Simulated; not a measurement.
# K2AlCl5, PBE: a self-consistent calculation at fixed positions

Program: an electronic-structure code (development build), plane waves with its own PAW datasets. The cell is a known structure type with other elements put in, then strained and with its atoms displaced. It was generated, and needn't be a real material.

## Input

Lengths are in Å, energies in eV and positions fractional. Keys for the starting density, mixing and convergence are left out.

```yaml
crystal:
  lattice:
    - [6.632559, 0.032525, -0.029692]
    - [0.032525, 6.602221, -0.0302]
    - [-0.018413, -0.018727, 4.106234]
  atoms:
    - { symbol: K, position: [0.027832, 0.506417, 0.409073] }
    - { symbol: K, position: [0.509031, 0.037113, 0.456471] }
    - { symbol: Al, position: [0.996223, 0.007474, 0.982913] }
    - { symbol: Cl, position: [0.012437, 0.029096, 0.493683] }
    - { symbol: Cl, position: [0.223402, 0.230391, 0.995866] }
    - { symbol: Cl, position: [0.762799, 0.217371, 0.950775] }
    - { symbol: Cl, position: [0.772042, 0.785108, 0.983858] }
    - { symbol: Cl, position: [0.196469, 0.757317, 0.03295] }
kpoints:
  mp_grid: { grid: [3, 3, 5], shift: [0.0, 0.5, 0.5] }
magnetization:
  spin_polarized: false
scf:
  occupations: { method: fermi_dirac }
  lower_state_search: "off"
hamiltonian:
  pseudopotentials: { kind: paw }
  xc: pbe
total_charge: 1
basis:
  ecutwfc: 420
```

## Result

- Free energy: -9023.9890 eV per cell, -1127.9986 eV per atom (its zero depends on the PAW datasets)
- Energy extrapolated to zero smearing: -9023.8873 eV per cell
- Valence electrons: 55
- k-points at the start of the run: 23
- Spin: not polarised

Electrons near each atom are the smooth valence density's integral over a sphere (radii in Å: K 1.40, Al 1.40, Cl 1.28). The spheres may overlap, only waves up to 11 Å⁻¹ are summed, and the values aren't ionic charges.

| Atom | Electrons |
|---|---|
| K 1 | 7.92 |
| K 2 | 7.85 |
| Al 3 | 4.04 |
| Cl 4 | 6.51 |
| Cl 5 | 6.33 |
| Cl 6 | 6.32 |
| Cl 7 | 6.27 |
| Cl 8 | 6.31 |

Long-wave Fourier components of the smooth valence density, as its integral over the cell times exp(-iG·r), in electrons:

| h k l | d, Å | Re | Im |
|---|---|---|---|
| 1 0 0 | 6.632 | 12.3 | -0.98 |
| 0 1 0 | 6.602 | 11.4 | -2.65 |
| 1 1 0 | 4.702 | -6.30 | 4.52 |
| 1 -1 0 | 4.656 | -6.13 | 0.56 |
| 0 0 1 | 4.106 | 4.02 | -4.11 |
| 1 0 -1 | 3.505 | 3.27 | 2.65 |
| 0 1 -1 | 3.501 | -2.95 | 0.02 |
| 1 0 1 | 3.477 | -2.50 | -0.74 |
| 0 1 1 | 3.473 | 0.17 | 3.69 |
| 2 0 0 | 3.316 | 0.60 | -5.18 |
| 0 2 0 | 3.301 | -0.29 | -4.91 |
| 1 1 -1 | 3.112 | 5.18 | -3.73 |
| 1 -1 1 | 3.080 | 6.26 | 4.23 |
| 1 -1 -1 | 3.079 | 7.28 | -4.12 |

This state isn't known to be the ground state.
